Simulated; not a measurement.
# Li2LuB2, a composed functional: a self-consistent calculation at fixed positions

Program: an electronic-structure code (development build), plane waves with its own PAW datasets. The cell is a known structure type with other elements put in, at an estimated volume. It was generated, and needn't be a real material.

## Input

Lengths are in Å, energies in eV and positions fractional. Keys for the starting density, mixing and convergence are left out.

```yaml
crystal:
  lattice:
    - [0.0, 3.704268, 0.0]
    - [3.704268, 0.0, 0.0]
    - [1.852134, 1.852134, -4.304007]
  atoms:
    - { symbol: Li, position: [0.75, 0.25, 0.5] }
    - { symbol: Li, position: [0.25, 0.75, 0.5] }
    - { symbol: Lu, position: [0.0, 0.0, 0.0] }
    - { symbol: B, position: [0.375, 0.375, 0.25] }
    - { symbol: B, position: [0.625, 0.625, 0.75] }
kpoints:
  mp_grid: { grid: [3, 3, 3], shift: [0, 0, 0] }
magnetization:
  spin_polarized: false
scf:
  occupations: { method: cold, width: 0.032 }
hamiltonian:
  pseudopotentials: { kind: paw }
  xc: { exchange: pbesol, correlation: pbesol, exx: { coeff: 0.441 } }
basis:
  ecutwfc: 420
```

## Result

The hybrid ran on the mesh above. Its free energy and density were then corrected to a 5×5×4 mesh, by adding the change that a PBEsol run showed between the two meshes.

- Free energy: -15381.8864 eV per cell, -3076.3773 eV per atom (its zero depends on the PAW datasets)
- Valence electrons: 37
- k-points at the start of the run: 6
- Spin: not polarised

Electrons near each atom are the smooth valence density's integral over a sphere (radii in Å: Li 1.40, Lu 1.40, B 1.15). The spheres may overlap, only waves up to 11 Å⁻¹ are summed, and the values aren't ionic charges.

| Atom | Electrons |
|---|---|
| Li 1 | 3.68 |
| Li 2 | 3.68 |
| Lu 3 | 22.84 |
| B 4 | 2.51 |
| B 5 | 2.51 |

Long-wave Fourier components of the smooth valence density, as its integral over the cell times exp(-iG·r), in electrons:

| h k l | d, Å | Re | Im |
|---|---|---|---|
| 0 0 1 | 4.304 | 15.6 | 0.00 |
| 0 1 0 | 3.403 | 16.0 | 0.00 |
| 0 1 1 | 3.403 | 16.0 | 0.00 |
| 1 0 0 | 3.403 | 16.0 | 0.00 |
| 1 0 1 | 3.403 | 16.0 | 0.00 |
| 1 1 1 | 2.619 | 14.2 | 0.00 |
| 1 -1 0 | 2.619 | 14.2 | 0.00 |
| 0 1 2 | 2.268 | 15.1 | 0.00 |
| 0 1 -1 | 2.268 | 15.1 | 0.00 |
| 1 0 2 | 2.268 | 15.1 | 0.00 |
| 1 0 -1 | 2.268 | 15.1 | 0.00 |
| 1 1 0 | 2.237 | 17.1 | 0.00 |
| 1 1 2 | 2.237 | 17.1 | 0.00 |
| 1 -1 1 | 2.237 | 17.1 | 0.00 |

This state isn't known to be the ground state.
